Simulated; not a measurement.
# Na2O6H6Sn, r2SCAN: a self-consistent calculation at fixed positions

Program: an electronic-structure code (development build), plane waves with its own PAW datasets. The cell is a crystal's, with a point defect. It was generated, and needn't be a real material.

## Input

Lengths are in Å, energies in eV and positions fractional. Keys for the starting density, mixing and convergence are left out.

```yaml
crystal:
  lattice:
    - [3.020675, 1.687416, 4.751773]
    - [-3.028802, 1.714373, 4.747095]
    - [0.019282, -3.519298, 4.792113]
  atoms:
    - { symbol: Na, position: [0.360347, 0.311208, 0.33511] }
    - { symbol: Na, position: [0.667611, 0.662391, 0.690352] }
    - { symbol: O, position: [0.397059, 0.1916, 0.849093] }
    - { symbol: H, position: [0.863404, 0.400382, 0.189195] }
    - { symbol: H, position: [0.173202, 0.850877, 0.402093] }
    - { symbol: H, position: [0.60097, 0.837283, 0.130787] }
    - { symbol: H, position: [0.12643, 0.585332, 0.835893] }
    - { symbol: H, position: [0.837522, 0.133433, 0.602724] }
    - { symbol: Sn, position: [0.008108, 0.016738, 0.968293] }
    - { symbol: O, position: [0.378331, 0.076499, 0.786186] }
    - { symbol: H, position: [0.801502, 0.341389, 0.096374] }
    - { symbol: O, position: [0.083222, 0.796594, 0.369853] }
    - { symbol: O, position: [0.636601, 0.917917, 0.229143] }
    - { symbol: O, position: [0.224605, 0.622654, 0.892157] }
    - { symbol: O, position: [0.915937, 0.173622, 0.655613] }
kpoints:
  mp_grid: { grid: [4, 4, 4], shift: [0.5, 0.5, 0.0] }
magnetization:
  spin_polarized: false
scf:
  occupations: { method: gaussian, width: 0.0517 }
  lower_state_search: "off"
hamiltonian:
  pseudopotentials: { kind: paw }
  xc: r2scan
basis:
  ecutwfc: 500
```

## Result

- Free energy: -12511.1213 eV per cell, -834.0748 eV per atom (its zero depends on the PAW datasets)
- Energy extrapolated to zero smearing: -12511.1181 eV per cell
- Valence electrons: 74
- k-points at the start of the run: 32
- Spin: not polarised

Electrons near each atom are the smooth valence density's integral over a sphere (radii in Å: Na 1.40, O 0.95, H 0.66, Sn 1.40). The spheres may overlap, only waves up to 11 Å⁻¹ are summed, and the values aren't ionic charges.

| Atom | Electrons |
|---|---|
| Na 1 | 8.30 |
| Na 2 | 8.31 |
| O 3 | 7.09 |
| H 4 | 0.59 |
| H 5 | 1.40 |
| H 6 | 0.89 |
| H 7 | 1.16 |
| H 8 | 1.51 |
| Sn 9 | 12.78 |
| O 10 | 7.16 |
| H 11 | 0.67 |
| O 12 | 5.94 |
| O 13 | 5.79 |
| O 14 | 5.88 |
| O 15 | 6.12 |

Long-wave Fourier components of the smooth valence density, as its integral over the cell times exp(-iG·r), in electrons:

| h k l | d, Å | Re | Im |
|---|---|---|---|
| 0 0 1 | 4.929 | 6.97 | 9.50 |
| 0 1 0 | 4.916 | 14.9 | -2.30 |
| 1 0 0 | 4.887 | 2.34 | -6.70 |
| 1 1 1 | 4.763 | 18.8 | 2.50 |
| 1 0 1 | 4.252 | 3.90 | -4.59 |
| 0 1 1 | 4.226 | 11.0 | -0.49 |
| 1 1 0 | 4.182 | 1.18 | 5.70 |
| 0 1 -1 | 3.028 | 5.55 | -1.39 |
| 1 -1 0 | 3.025 | 13.0 | -2.45 |
| 1 0 -1 | 3.005 | 4.84 | -4.36 |
| 1 1 2 | 2.971 | -0.80 | 1.49 |
| 1 2 1 | 2.941 | 1.64 | 0.60 |
| 2 1 1 | 2.938 | -4.54 | 5.61 |
| 1 -1 1 | 2.588 | 0.12 | 2.92 |

This state isn't known to be the ground state.
